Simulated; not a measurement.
# Ti4Zr6Ga6, a composed functional: a self-consistent calculation at fixed positions

Program: an electronic-structure code (development build), plane waves with its own PAW datasets. The cell is strained, with displaced atoms. It was generated, and needn't be a real material.

## Input

Lengths are in Å, energies in eV and positions fractional. Keys for the starting density, mixing and convergence are left out.

```yaml
crystal:
  lattice:
    - [8.228198, 0.169756, 0.042388]
    - [-3.967086, 6.861117, -0.083043]
    - [0.029481, -0.049671, 5.673149]
  atoms:
    - { symbol: Ti, position: [0.318858, 0.644142, 0.006029] }
    - { symbol: Ti, position: [0.66853, 0.357752, 0.531618] }
    - { symbol: Ti, position: [0.656024, 0.300909, 0.992487] }
    - { symbol: Ti, position: [0.321513, 0.650269, 0.48989] }
    - { symbol: Zr, position: [0.248391, 0.015195, 0.233008] }
    - { symbol: Zr, position: [0.239821, 0.245402, 0.727115] }
    - { symbol: Zr, position: [0.016488, 0.239134, 0.239371] }
    - { symbol: Zr, position: [0.768337, 0.977063, 0.741339] }
    - { symbol: Zr, position: [0.75597, 0.767315, 0.259926] }
    - { symbol: Zr, position: [0.992347, 0.752255, 0.753689] }
    - { symbol: Ga, position: [0.621667, 0.005886, 0.261642] }
    - { symbol: Ga, position: [0.634304, 0.632777, 0.781033] }
    - { symbol: Ga, position: [0.001054, 0.598621, 0.230791] }
    - { symbol: Ga, position: [0.406716, 0.012684, 0.72346] }
    - { symbol: Ga, position: [0.407545, 0.38812, 0.248089] }
    - { symbol: Ga, position: [0.011598, 0.382731, 0.780342] }
kpoints:
  mp_grid: { grid: [3, 3, 3], shift: [0.5, 0.5, 0.5] }
magnetization:
  spin_polarized: false
scf:
  occupations: { method: fermi_dirac }
  lower_state_search: "off"
hamiltonian:
  pseudopotentials: { kind: paw }
  xc: { exchange: pbe, correlation: vwn5 }
basis:
  ecutwfc: 420
```

## Result

- Free energy: -58376.7007 eV per cell, -3648.5438 eV per atom (its zero depends on the PAW datasets)
- Energy extrapolated to zero smearing: -58376.4115 eV per cell
- Valence electrons: 198
- k-points at the start of the run: 14
- Spin: not polarised

Electrons near each atom are the smooth valence density's integral over a sphere (radii in Å: Ti 1.40, Zr 1.40, Ga 1.40). The spheres may overlap, only waves up to 11 Å⁻¹ are summed, and the values aren't ionic charges.

| Atom | Electrons |
|---|---|
| Ti 1 | 10.76 |
| Ti 2 | 10.76 |
| Ti 3 | 10.77 |
| Ti 4 | 10.69 |
| Zr 5 | 9.96 |
| Zr 6 | 10.01 |
| Zr 7 | 9.96 |
| Zr 8 | 10.06 |
| Zr 9 | 9.99 |
| Zr 10 | 9.97 |
| Ga 11 | 12.24 |
| Ga 12 | 12.45 |
| Ga 13 | 12.21 |
| Ga 14 | 12.21 |
| Ga 15 | 12.34 |
| Ga 16 | 12.32 |

Long-wave Fourier components of the smooth valence density, as its integral over the cell times exp(-iG·r), in electrons:

| h k l | d, Å | Re | Im |
|---|---|---|---|
| 1 0 0 | 7.208 | -10.2 | 1.33 |
| 1 -1 0 | 6.948 | -6.46 | 2.04 |
| 0 1 0 | 6.941 | -12.3 | -2.33 |
| 0 0 1 | 5.672 | 2.82 | 0.99 |
| 1 0 1 | 4.458 | 0.02 | 1.94 |
| 1 0 -1 | 4.457 | 7.97 | -0.41 |
| 1 -1 1 | 4.434 | 0.09 | 2.27 |
| 0 1 -1 | 4.431 | -3.26 | -0.74 |
| 1 -1 -1 | 4.355 | -4.13 | 0.65 |
| 0 1 1 | 4.354 | -4.33 | -0.72 |
| 2 -1 0 | 4.111 | -3.59 | 8.11 |
| 1 1 0 | 4.107 | -13.9 | 6.91 |
| 1 -2 0 | 3.962 | -1.24 | -3.35 |
| 2 0 0 | 3.604 | -5.39 | -4.79 |

This state isn't known to be the ground state.
